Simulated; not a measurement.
# In2Ce4Ge4, PBE: a self-consistent calculation at fixed positions

Program: an electronic-structure code (development build), plane waves with its own PAW datasets. The cell matches entry 1536963 of the Crystallography Open Database, at 0.980 times its volume per atom.

## Input

Lengths are in Å, energies in eV and positions fractional. Keys for the starting density, mixing and convergence are left out.

```yaml
crystal:
  lattice:
    - [7.51205802, 0.0, 0.0]
    - [0.0, 7.51205802, 0.0]
    - [0.0, 0.0, 4.35149097]
  atoms:
    - { symbol: In, position: [0.0, 0.0, 0.0] }
    - { symbol: In, position: [0.5, 0.5, 0.0] }
    - { symbol: Ce, position: [0.17965, 0.67965, 0.5] }
    - { symbol: Ce, position: [0.32035, 0.17965, 0.5] }
    - { symbol: Ce, position: [0.82035, 0.32035, 0.5] }
    - { symbol: Ce, position: [0.67965, 0.82035, 0.5] }
    - { symbol: Ge, position: [0.38192, 0.88192, 0.0] }
    - { symbol: Ge, position: [0.11808, 0.38192, 0.0] }
    - { symbol: Ge, position: [0.61808, 0.11808, 0.0] }
    - { symbol: Ge, position: [0.88192, 0.61808, 0.0] }
kpoints:
  mp_grid: { grid: [3, 3, 4], shift: [0.5, 0.5, 0.0] }
magnetization:
  spin_polarized: true
scf:
  occupations: { method: fermi_dirac, width: 0.0412 }
hamiltonian:
  pseudopotentials: { kind: paw }
  xc: pbe
basis:
  ecutwfc: 420
```

## Result

- Free energy: -54684.5254 eV per cell, -5468.4525 eV per atom (its zero depends on the PAW datasets)
- Energy extrapolated to zero smearing: -54684.4551 eV per cell
- Valence electrons: 130
- k-points at the start of the run: 9
- Spin: collinear
- Total spin moment of the cell: about 3.1 μB

Electrons near each atom are the smooth valence density's integral over a sphere (radii in Å: In 1.40, Ce 1.40, Ge 1.40). The spheres may overlap, only waves up to 11 Å⁻¹ are summed, and the values aren't ionic charges. The spin moments are the program's own, from other spheres that don't overlap.

| Atom | Electrons | Spin moment, μB |
|---|---|---|
| In 1 | 11.47 | 0.00 |
| In 2 | 11.47 | 0.00 |
| Ce 3 | 9.36 | 0.69 |
| Ce 4 | 9.36 | 0.69 |
| Ce 5 | 9.36 | 0.69 |
| Ce 6 | 9.36 | 0.69 |
| Ge 7 | 13.08 | -0.01 |
| Ge 8 | 13.08 | -0.01 |
| Ge 9 | 13.08 | -0.01 |
| Ge 10 | 13.08 | -0.01 |

Long-wave Fourier components of the smooth valence density, as its integral over the cell times exp(-iG·r), in electrons:

| h k l | d, Å | Re | Im |
|---|---|---|---|
| 1 1 0 | 5.312 | -11.5 | 0.00 |
| 1 -1 0 | 5.312 | -11.5 | 0.00 |
| 0 0 1 | 4.351 | 36.2 | 0.00 |
| 0 2 0 | 3.756 | 5.83 | 0.00 |
| 2 0 0 | 3.756 | 5.83 | 0.00 |
| 1 1 1 | 3.366 | -1.81 | 0.00 |
| 1 1 -1 | 3.366 | -1.81 | 0.00 |
| 1 -1 1 | 3.366 | -1.81 | 0.00 |
| 1 -1 -1 | 3.366 | -1.81 | 0.00 |
| 1 2 0 | 3.360 | 12.7 | 0.00 |
| 1 -2 0 | 3.360 | -12.7 | 0.00 |
| 2 1 0 | 3.360 | -12.7 | 0.00 |
| 2 -1 0 | 3.360 | 12.7 | 0.00 |
| 0 2 1 | 2.843 | 27.9 | 0.00 |

This state isn't known to be the ground state. An open f shell has many self-consistent states, and a run often ends in a higher one.
